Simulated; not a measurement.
# O3PrCr, PBE with spin-orbit coupling: a self-consistent calculation at fixed positions

Program: an electronic-structure code (development build), plane waves with its own PAW datasets. The cell matches entry 4124863 of the Crystallography Open Database, at 1.036 times its volume per atom.

## Input

Lengths are in Å, energies in eV and positions fractional. Keys for the starting density, mixing and convergence are left out.

```yaml
crystal:
  lattice:
    - [3.93585223, 0.0, 0.0]
    - [0.0, 3.93585223, 0.0]
    - [0.0, 0.0, 3.93585223]
  atoms:
    - { symbol: O, position: [0.5, 0.5, 0.0] }
    - { symbol: O, position: [0.0, 0.5, 0.5] }
    - { symbol: O, position: [0.5, 0.0, 0.5] }
    - { symbol: Pr, position: [0.0, 0.0, 0.0], spin: 2, spin_axis: [0.38027, 0.1579, 0.91129] }
    - { symbol: Cr, position: [0.5, 0.5, 0.5], spin: 3, spin_axis: [0.38027, 0.1579, 0.91129] }
kpoints:
  mp_grid: { grid: [5, 5, 5], shift: [0.0, 0.0, 0.0] }
magnetization:
  noncollinear: true
  spin_orbit: true
scf:
  occupations: { method: fermi_dirac }
hamiltonian:
  pseudopotentials: { kind: paw_fr }
  xc: pbe
basis:
  ecutwfc: 420
```

## Result

- Free energy: -12026.8541 eV per cell, -2405.3708 eV per atom (its zero depends on the PAW datasets)
- Energy extrapolated to zero smearing: -12026.7557 eV per cell
- Valence electrons: 45
- k-points at the start of the run: 63
- Spin: spinor wavefunctions
- Total spin moment of the cell: about (-2.6, -2.7, 3.0) μB

Electrons near each atom are the smooth valence density's integral over a sphere (radii in Å: O 0.95, Pr 1.40, Cr 1.40). The spheres may overlap, only waves up to 11 Å⁻¹ are summed, and the values aren't ionic charges. The spin moments are the program's own, under a smooth weight round each atom that overlaps its neighbours', so an atom can show some of a neighbour's spin and they needn't add up to the total.

| Atom | Electrons | Spin moment (x, y, z), μB |
|---|---|---|
| O 1 | 5.69 | -0.13, -0.14, 0.19 |
| O 2 | 5.69 | -0.13, -0.14, 0.19 |
| O 3 | 5.69 | -0.13, -0.14, 0.19 |
| Pr 4 | 10.27 | -1.15, -1.12, 1.03 |
| Cr 5 | 14.25 | -1.18, -1.24, 1.62 |

Long-wave Fourier components of the smooth valence density, as the integral over the cell of the density times exp(-iG·r), in electrons:

| h k l | d, Å | Re | Im |
|---|---|---|---|
| 0 0 1 | 3.936 | -8.23 | 0.00 |
| 0 1 0 | 3.936 | -8.23 | 0.00 |
| 1 0 0 | 3.936 | -8.23 | 0.00 |
| 0 1 1 | 2.783 | 9.58 | 0.00 |
| 0 1 -1 | 2.783 | 9.58 | 0.00 |
| 1 0 1 | 2.783 | 9.58 | 0.00 |
| 1 0 -1 | 2.783 | 9.58 | 0.00 |
| 1 1 0 | 2.783 | 9.58 | 0.00 |
| 1 -1 0 | 2.783 | 9.58 | 0.00 |
| 1 1 1 | 2.272 | 6.62 | 0.00 |
| 1 1 -1 | 2.272 | 6.62 | 0.00 |
| 1 -1 1 | 2.272 | 6.62 | 0.00 |
| 1 -1 -1 | 2.272 | 6.62 | 0.00 |
| 0 0 2 | 1.968 | 17.7 | 0.00 |

This state isn't known to be the ground state. An open f shell has many self-consistent states, and a run often ends in a higher one.
